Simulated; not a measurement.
# Ir2Li2Sn8, PBE: a self-consistent calculation at fixed positions

Program: an electronic-structure code (development build), plane waves with its own PAW datasets. The cell matches entry 1529009 of the Crystallography Open Database, at 1.026 times its volume per atom.

## Input

Lengths are in Å, energies in eV and positions fractional. Keys for the starting density, mixing and convergence are left out.

```yaml
crystal:
  lattice:
    - [0.0, 6.613575, 0.0]
    - [6.613575, 0.0, 0.0]
    - [3.306787, 3.306787, -5.692383]
  atoms:
    - { symbol: Ir, position: [0.25, 0.25, 0.5] }
    - { symbol: Ir, position: [0.75, 0.75, 0.5] }
    - { symbol: Li, position: [0.0, 0.0, 0.0] }
    - { symbol: Li, position: [0.5, 0.5, 0.0] }
    - { symbol: Sn, position: [0.7095, 0.5245, 0.266] }
    - { symbol: Sn, position: [0.5245, 0.0245, 0.266] }
    - { symbol: Sn, position: [0.0245, 0.2095, 0.266] }
    - { symbol: Sn, position: [0.2095, 0.7095, 0.266] }
    - { symbol: Sn, position: [0.7905, 0.2905, 0.734] }
    - { symbol: Sn, position: [0.9755, 0.7905, 0.734] }
    - { symbol: Sn, position: [0.4755, 0.9755, 0.734] }
    - { symbol: Sn, position: [0.2905, 0.4755, 0.734] }
kpoints:
  mp_grid: { grid: [3, 3, 3], shift: [0.0, 0.0, 0.0] }
magnetization:
  spin_polarized: false
scf:
  occupations: { method: fermi_dirac }
  lower_state_search: "off"
hamiltonian:
  pseudopotentials: { kind: paw }
  xc: pbe
basis:
  ecutwfc: 420
```

## Result

- Free energy: -72477.3021 eV per cell, -6039.7752 eV per atom (its zero depends on the PAW datasets)
- Energy extrapolated to zero smearing: -72477.2643 eV per cell
- Valence electrons: 152
- k-points at the start of the run: 6
- Spin: not polarised

Electrons near each atom are the smooth valence density's integral over a sphere (radii in Å: Ir 1.40, Li 1.40, Sn 1.40). The spheres may overlap, only waves up to 11 Å⁻¹ are summed, and the values aren't ionic charges.

| Atom | Electrons |
|---|---|
| Ir 1 | 15.97 |
| Ir 2 | 15.97 |
| Li 3 | 2.87 |
| Li 4 | 2.87 |
| Sn 5 | 12.29 |
| Sn 6 | 12.29 |
| Sn 7 | 12.29 |
| Sn 8 | 12.29 |
| Sn 9 | 12.29 |
| Sn 10 | 12.29 |
| Sn 11 | 12.29 |
| Sn 12 | 12.29 |

Long-wave Fourier components of the smooth valence density, as its integral over the cell times exp(-iG·r), in electrons:

| h k l | d, Å | Re | Im |
|---|---|---|---|
| 0 0 1 | 5.692 | -33.5 | 0.00 |
| 1 1 1 | 4.676 | 5.55 | 0.00 |
| 1 -1 0 | 4.676 | 5.55 | 0.00 |
| 1 1 0 | 3.614 | -17.0 | 0.00 |
| 1 -1 1 | 3.614 | -17.0 | 0.00 |
| 1 -1 -1 | 3.614 | -17.0 | 0.00 |
| 1 1 2 | 3.614 | -17.0 | 0.00 |
| 0 2 1 | 3.307 | -2.09 | 0.00 |
| 2 0 1 | 3.307 | -2.09 | 0.00 |
| 1 2 1 | 2.863 | 32.2 | 0.00 |
| 1 -2 0 | 2.863 | -32.2 | 0.00 |
| 1 -2 -1 | 2.863 | -32.2 | 0.00 |
| 2 1 1 | 2.863 | -32.2 | 0.00 |
| 2 -1 0 | 2.863 | 32.2 | 0.00 |

This state isn't known to be the ground state.
